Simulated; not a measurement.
# Nb3Mn3Ge3, PBE: a self-consistent calculation at fixed positions

Program: an electronic-structure code (development build), plane waves with its own PAW datasets. The cell is strained, with displaced atoms. It was generated, and needn't be a real material.

## Input

Lengths are in Å, energies in eV and positions fractional. Keys for the starting density, mixing and convergence are left out.

```yaml
crystal:
  lattice:
    - [6.6678, -0.043449, 0.121367]
    - [-3.371528, 5.832842, -0.141159]
    - [0.067383, -0.051592, 3.669759]
  atoms:
    - { symbol: Nb, position: [0.571164, 0.993244, 0.512847] }
    - { symbol: Nb, position: [0.425888, 0.427929, 0.49534] }
    - { symbol: Nb, position: [0.996299, 0.585797, 0.509739] }
    - { symbol: Mn, position: [0.247094, 0.99522, 0.00534] }
    - { symbol: Mn, position: [0.741414, 0.743047, 0.007226] }
    - { symbol: Mn, position: [0.014719, 0.263903, 0.00285] }
    - { symbol: Ge, position: [0.344432, 0.674058, 0.96633] }
    - { symbol: Ge, position: [0.670713, 0.321955, 0.006235] }
    - { symbol: Ge, position: [0.99499, 0.002875, 0.496833] }
kpoints:
  mp_grid: { grid: [3, 3, 5], shift: [0.0, 0.5, 0.5] }
magnetization:
  spin_polarized: false
scf:
  occupations: { method: gaussian, width: 0.0493 }
  lower_state_search: "off"
hamiltonian:
  pseudopotentials: { kind: paw }
  xc: pbe
basis:
  ecutwfc: 420
```

## Result

- Free energy: -38240.0162 eV per cell, -4248.8907 eV per atom (its zero depends on the PAW datasets)
- Energy extrapolated to zero smearing: -38240.0080 eV per cell
- Valence electrons: 126
- k-points at the start of the run: 23
- Spin: not polarised

Electrons near each atom are the smooth valence density's integral over a sphere (radii in Å: Nb 1.40, Mn 1.40, Ge 1.40). The spheres may overlap, only waves up to 11 Å⁻¹ are summed, and the values aren't ionic charges.

| Atom | Electrons |
|---|---|
| Nb 1 | 11.29 |
| Nb 2 | 11.21 |
| Nb 3 | 11.20 |
| Mn 4 | 14.65 |
| Mn 5 | 14.68 |
| Mn 6 | 14.64 |
| Ge 7 | 13.52 |
| Ge 8 | 13.42 |
| Ge 9 | 13.39 |

Long-wave Fourier components of the smooth valence density, as its integral over the cell times exp(-iG·r), in electrons:

| h k l | d, Å | Re | Im |
|---|---|---|---|
| 1 -1 0 | 5.811 | 4.81 | 1.02 |
| 0 1 0 | 5.809 | 4.87 | 1.35 |
| 1 0 0 | 5.750 | 3.95 | -0.19 |
| 0 0 1 | 3.667 | 20.8 | 1.44 |
| 1 -2 0 | 3.366 | 8.75 | -10.2 |
| 2 -1 0 | 3.332 | 11.4 | 6.99 |
| 1 1 0 | 3.331 | 9.26 | -11.1 |
| 1 -1 1 | 3.167 | -6.94 | -2.15 |
| 0 1 -1 | 3.140 | -1.81 | 0.30 |
| 1 0 1 | 3.117 | -2.35 | -1.95 |
| 1 0 -1 | 3.067 | -6.03 | 0.55 |
| 0 1 1 | 3.063 | -6.30 | -1.52 |
| 1 -1 -1 | 3.039 | -2.27 | 2.91 |
| 2 -2 0 | 2.906 | 3.93 | 3.14 |

This state isn't known to be the ground state.
